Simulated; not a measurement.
# Lu2GeMgIn6, PBE: a self-consistent calculation at fixed positions

Program: an electronic-structure code (development build), plane waves with its own PAW datasets. The cell is disordered. It was generated, and needn't be a real material.

## Input

Lengths are in Å, energies in eV and positions fractional. Keys for the starting density, mixing and convergence are left out.

```yaml
crystal:
  lattice:
    - [5.011671, -0.146337, 0.563694]
    - [-0.035585, 6.216547, -1.089076]
    - [-1.134126, 0.701944, 6.039609]
  atoms:
    - { symbol: Lu, position: [0.880478, 0.420232, 0.755653] }
    - { symbol: Ge, position: [0.750032, 0.829747, 0.680773] }
    - { symbol: Mg, position: [0.861634, 0.095997, 0.42242] }
    - { symbol: In, position: [0.330405, 0.173632, 0.633299] }
    - { symbol: In, position: [0.698638, 0.38736, 0.179083] }
    - { symbol: In, position: [0.291849, 0.600323, 0.059668] }
    - { symbol: In, position: [0.992091, 0.707976, 0.367781] }
    - { symbol: In, position: [0.435682, 0.550551, 0.490428] }
    - { symbol: In, position: [0.691429, 0.877816, 0.068873] }
    - { symbol: Lu, position: [0.207907, 0.102717, 0.073533] }
kpoints:
  mp_grid: { grid: [4, 3, 3], shift: [0.5, 0.0, 0.0] }
magnetization:
  spin_polarized: false
scf:
  occupations: { method: fermi_dirac }
  lower_state_search: "off"
hamiltonian:
  pseudopotentials: { kind: paw }
  xc: pbe
basis:
  ecutwfc: 420
```

## Result

- Free energy: -69263.8356 eV per cell, -6926.3836 eV per atom (its zero depends on the PAW datasets)
- Energy extrapolated to zero smearing: -69263.7577 eV per cell
- Valence electrons: 152
- k-points at the start of the run: 18
- Spin: not polarised

Electrons near each atom are the smooth valence density's integral over a sphere (radii in Å: Lu 1.40, Ge 1.40, Mg 1.40, In 1.40). The spheres may overlap, only waves up to 11 Å⁻¹ are summed, and the values aren't ionic charges.

| Atom | Electrons |
|---|---|
| Lu 1 | 23.13 |
| Ge 2 | 13.34 |
| Mg 3 | 9.57 |
| In 4 | 11.73 |
| In 5 | 11.95 |
| In 6 | 11.91 |
| In 7 | 12.04 |
| In 8 | 11.96 |
| In 9 | 11.95 |
| Lu 10 | 23.03 |

Long-wave Fourier components of the smooth valence density, as its integral over the cell times exp(-iG·r), in electrons:

| h k l | d, Å | Re | Im |
|---|---|---|---|
| 0 1 0 | 6.291 | -6.22 | -6.91 |
| 0 0 1 | 6.156 | 6.82 | 0.22 |
| 1 0 0 | 5.022 | 12.8 | 9.32 |
| 0 1 -1 | 4.538 | 3.60 | 4.64 |
| 0 1 1 | 4.274 | 15.0 | -17.2 |
| 1 0 -1 | 4.053 | 14.0 | -19.6 |
| 1 -1 0 | 4.041 | 14.0 | -5.79 |
| 1 1 0 | 3.818 | -11.5 | -14.6 |
| 1 0 1 | 3.748 | -15.1 | -9.45 |
| 1 -1 -1 | 3.418 | 1.32 | 6.03 |
| 1 1 -1 | 3.396 | -19.1 | 5.21 |
| 1 -1 1 | 3.339 | -4.40 | -12.7 |
| 0 2 0 | 3.146 | 10.6 | -7.34 |
| 1 1 1 | 3.113 | 3.52 | -42.4 |

This state isn't known to be the ground state.
